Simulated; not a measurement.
# Y4O8Cu4, BLYP: a self-consistent calculation at fixed positions

Program: an electronic-structure code (development build), plane waves with its own PAW datasets. The cell is a slab in vacuum. It was generated, and needn't be a real material.

## Input

Lengths are in Å, energies in eV and positions fractional. Keys for the starting density, mixing and convergence are left out.

```yaml
crystal:
  lattice:
    - [3.563625, 0.0, 0.0]
    - [1.768539, 3.130479, 0.0]
    - [0.0, 0.0, 38.23783014]
  atoms:
    - { symbol: "Y", position: [0.978806, 0.01353, 0.30255728] }
    - { symbol: "Y", position: [0.96097, 0.054246, 0.60350136] }
    - { symbol: "Y", position: [0.963389, 0.018416, 0.4483077] }
    - { symbol: "Y", position: [0.022235, 0.084571, 0.75281458] }
    - { symbol: O, position: [0.377478, 0.331457, 0.32661643] }
    - { symbol: O, position: [0.33377, 0.392196, 0.62794918] }
    - { symbol: O, position: [0.70485, 0.6828, 0.47611839] }
    - { symbol: O, position: [0.677583, 0.734195, 0.77770705] }
    - { symbol: O, position: [0.388365, 0.335046, 0.42338484] }
    - { symbol: O, position: [0.36063, 0.450777, 0.72068854] }
    - { symbol: O, position: [0.699746, 0.649987, 0.27699864] }
    - { symbol: O, position: [0.727317, 0.658233, 0.57493572] }
    - { symbol: Cu, position: [0.333516, 0.317723, 0.37113113] }
    - { symbol: Cu, position: [0.350045, 0.418008, 0.67340196] }
    - { symbol: Cu, position: [0.731245, 0.606872, 0.22229295] }
    - { symbol: Cu, position: [0.660679, 0.74331, 0.52890952] }
kpoints:
  mp_grid: { grid: [6, 6, 1], shift: [0.5, 0.5, 0.0] }
magnetization:
  spin_polarized: false
scf:
  occupations: { method: fermi_dirac }
  lower_state_search: "off"
hamiltonian:
  pseudopotentials: { kind: paw }
  xc: blyp
efield:
  axis: 3
  dipole_correction: true
basis:
  ecutwfc: 420
```

## Result

- Free energy: -46553.5643 eV per cell, -2909.5978 eV per atom (its zero depends on the PAW datasets)
- Energy extrapolated to zero smearing: -46553.4686 eV per cell
- Valence electrons: 168
- k-points at the start of the run: 18
- Spin: not polarised

Electrons near each atom are the smooth valence density's integral over a sphere (radii in Å: Y 1.40, O 0.95, Cu 1.40). The spheres may overlap, only waves up to 11 Å⁻¹ are summed, and the values aren't ionic charges.

| Atom | Electrons |
|---|---|
| Y 1 | 9.11 |
| Y 2 | 9.03 |
| Y 3 | 9.13 |
| Y 4 | 8.91 |
| O 5 | 5.85 |
| O 6 | 5.82 |
| O 7 | 5.69 |
| O 8 | 5.62 |
| O 9 | 5.74 |
| O 10 | 5.68 |
| O 11 | 5.69 |
| O 12 | 5.76 |
| Cu 13 | 19.05 |
| Cu 14 | 19.26 |
| Cu 15 | 18.02 |
| Cu 16 | 18.77 |

Long-wave Fourier components of the smooth valence density, as its integral over the cell times exp(-iG·r), in electrons:

| h k l | d, Å | Re | Im |
|---|---|---|---|
| 0 0 1 | 38.238 | -84.2 | -4.52 |
| 0 0 2 | 19.119 | -27.4 | -3.95 |
| 0 0 3 | 12.746 | 19.8 | 4.72 |
| 0 0 4 | 9.559 | 16.3 | 3.78 |
| 0 0 5 | 7.648 | 2.42 | 2.58 |
| 0 0 6 | 6.373 | -5.72 | -13.4 |
| 0 0 7 | 5.463 | -19.6 | 6.14 |
| 0 0 8 | 4.780 | 3.85 | 0.46 |
| 0 0 9 | 4.249 | 24.0 | 6.60 |
| 0 0 10 | 3.824 | -4.41 | -1.73 |
| 0 0 11 | 3.476 | -10.1 | -8.91 |
| 0 0 12 | 3.187 | -20.3 | -13.5 |
| 0 1 0 | 3.131 | -30.8 | 1.74 |
| 0 1 1 | 3.120 | 11.2 | 4.86 |

This state isn't known to be the ground state.
